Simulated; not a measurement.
# Gd2O4Rb2, PBE +U: a self-consistent calculation at fixed positions

Program: an electronic-structure code (development build), plane waves with its own PAW datasets. The cell matches entry 1534332 of the Crystallography Open Database, at 1.025 times its volume per atom.

## Input

Lengths are in Å, energies in eV and positions fractional. Keys for the starting density, mixing and convergence are left out.

```yaml
crystal:
  lattice:
    - [1.7884224, 1.03254678, 6.579731]
    - [-1.7884224, 1.03254678, 6.579731]
    - [0.0, -4.13018712, 13.159462]
  atoms:
    - { symbol: Gd, position: [0.5, 0.5, 0.25] }
    - { symbol: Gd, position: [0.5, 0.5, 0.75] }
    - { symbol: O, position: [0.22, 0.22, 0.11] }
    - { symbol: O, position: [0.22, 0.22, 0.61] }
    - { symbol: O, position: [0.78, 0.78, 0.39] }
    - { symbol: O, position: [0.78, 0.78, 0.89] }
    - { symbol: Rb, position: [0.0, 0.0, 0.0] }
    - { symbol: Rb, position: [0.0, 0.0, 0.5] }
kpoints:
  mp_grid: { grid: [6, 6, 3], shift: [0.5, 0.5, 0.5] }
magnetization:
  spin_polarized: true
scf:
  occupations: { method: fermi_dirac }
hamiltonian:
  pseudopotentials: { kind: paw }
  xc: pbe
  hubbard:
    projectors: all-electron-ortho-atomic
    sites: [{ species: Gd, l: f, u_eff: 7.26 }]
basis:
  ecutwfc: 420
```

## Result

- Free energy: -27479.0355 eV per cell, -3434.8794 eV per atom (its zero depends on the PAW datasets)
- Energy extrapolated to zero smearing: -27479.0355 eV per cell
- Valence electrons: 78
- k-points at the start of the run: 54 (the crystal's symmetry wasn't imposed)
- Spin: collinear
- Total spin moment of the cell: about 0.0 μB

Electrons near each atom are the smooth valence density's integral over a sphere (radii in Å: Gd 1.40, O 0.95, Rb 1.40). The spheres may overlap, only waves up to 11 Å⁻¹ are summed, and the values aren't ionic charges. The spin moments are the program's own, from other spheres that don't overlap.

| Atom | Electrons | Spin moment, μB |
|---|---|---|
| Gd 1 | 15.86 | -6.86 |
| Gd 2 | 15.86 | 6.86 |
| O 3 | 5.67 | 0.01 |
| O 4 | 5.67 | -0.01 |
| O 5 | 5.67 | 0.01 |
| O 6 | 5.67 | -0.01 |
| Rb 7 | 7.50 | 0.00 |
| Rb 8 | 7.50 | 0.00 |

Long-wave Fourier components of the smooth valence density, as its integral over the cell times exp(-iG·r), in electrons:

| h k l | d, Å | Re | Im |
|---|---|---|---|
| 1 1 2 | 6.580 | -29.0 | 0.00 |
| 2 2 4 | 3.290 | 23.3 | 0.00 |
| 0 0 2 | 3.060 | -9.07 | 0.00 |
| 0 1 0 | 3.060 | -9.07 | 0.00 |
| 1 0 0 | 3.060 | -9.07 | 0.00 |
| 1 1 0 | 2.955 | 11.8 | 0.00 |
| 0 1 2 | 2.955 | 11.8 | 0.00 |
| 1 0 2 | 2.955 | 11.8 | 0.00 |
| 1 1 4 | 2.624 | 37.5 | 0.00 |
| 1 2 2 | 2.624 | 37.5 | 0.00 |
| 2 1 2 | 2.624 | 37.5 | 0.00 |
| 2 2 2 | 2.437 | 1.31 | 0.00 |
| 1 2 4 | 2.437 | 1.31 | 0.00 |
| 2 1 4 | 2.437 | 1.31 | 0.00 |

This state isn't known to be the ground state.
